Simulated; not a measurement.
# Sb2K4Be, r2SCAN: a self-consistent calculation at fixed positions

Program: an electronic-structure code (development build), plane waves with its own PAW datasets. The cell is a known structure type with other elements put in, then strained and with its atoms displaced. It was generated, and needn't be a real material.

## Input

Lengths are in Å, energies in eV and positions fractional. Keys for the starting density, mixing and convergence are left out.

```yaml
crystal:
  lattice:
    - [6.003451, -0.065625, 0.076053]
    - [-3.058558, 5.016768, -0.065564]
    - [0.151905, -3.370303, 8.836877]
  atoms:
    - { symbol: Sb, position: [0.100169, 0.15396, 0.250953] }
    - { symbol: Sb, position: [0.925693, 0.832419, 0.757645] }
    - { symbol: K, position: [0.382265, 0.766987, 0.125697] }
    - { symbol: K, position: [0.62468, 0.244456, 0.872588] }
    - { symbol: K, position: [0.185691, 0.385159, 0.626842] }
    - { symbol: K, position: [0.813433, 0.606531, 0.38006] }
    - { symbol: Be, position: [0.986598, 0.006773, 0.011909] }
kpoints:
  mp_grid: { grid: [4, 4, 2], shift: [0.0, 0.0, 0.5] }
magnetization:
  spin_polarized: false
scf:
  occupations: { method: cold, width: 0.048 }
  lower_state_search: "off"
hamiltonian:
  pseudopotentials: { kind: paw }
  xc: r2scan
basis:
  ecutwfc: 500
```

## Result

- Free energy: -19264.6806 eV per cell, -2752.0972 eV per atom (its zero depends on the PAW datasets)
- Energy extrapolated to zero smearing: -19264.6806 eV per cell
- Valence electrons: 68
- k-points at the start of the run: 16
- Spin: not polarised

Electrons near each atom are the smooth valence density's integral over a sphere (radii in Å: Sb 1.40, K 1.40, Be 1.31). The spheres may overlap, only waves up to 11 Å⁻¹ are summed, and the values aren't ionic charges.

| Atom | Electrons |
|---|---|
| Sb 1 | 13.32 |
| Sb 2 | 13.26 |
| K 3 | 7.83 |
| K 4 | 7.83 |
| K 5 | 7.85 |
| K 6 | 7.84 |
| Be 7 | 2.01 |

Long-wave Fourier components of the smooth valence density, as its integral over the cell times exp(-iG·r), in electrons:

| h k l | d, Å | Re | Im |
|---|---|---|---|
| 0 0 1 | 8.816 | 2.09 | 0.19 |
| 1 -1 0 | 5.068 | 17.2 | -2.83 |
| 1 0 0 | 5.015 | 17.7 | -1.38 |
| 0 1 -1 | 4.906 | 14.5 | 1.96 |
| 1 -1 1 | 4.878 | -0.05 | -1.14 |
| 1 0 -1 | 4.726 | 1.47 | -0.82 |
| 0 1 0 | 4.647 | 4.49 | 0.19 |
| 0 0 2 | 4.408 | -22.3 | 1.08 |
| 1 0 1 | 4.066 | -18.1 | 1.30 |
| 1 -1 -1 | 4.030 | -15.1 | 0.96 |
| 0 1 -2 | 4.000 | -14.6 | 0.17 |
| 1 -1 2 | 3.757 | 2.33 | 2.65 |
| 1 0 -2 | 3.639 | 2.73 | 0.87 |
| 0 1 1 | 3.608 | 4.13 | -0.58 |

This state isn't known to be the ground state.
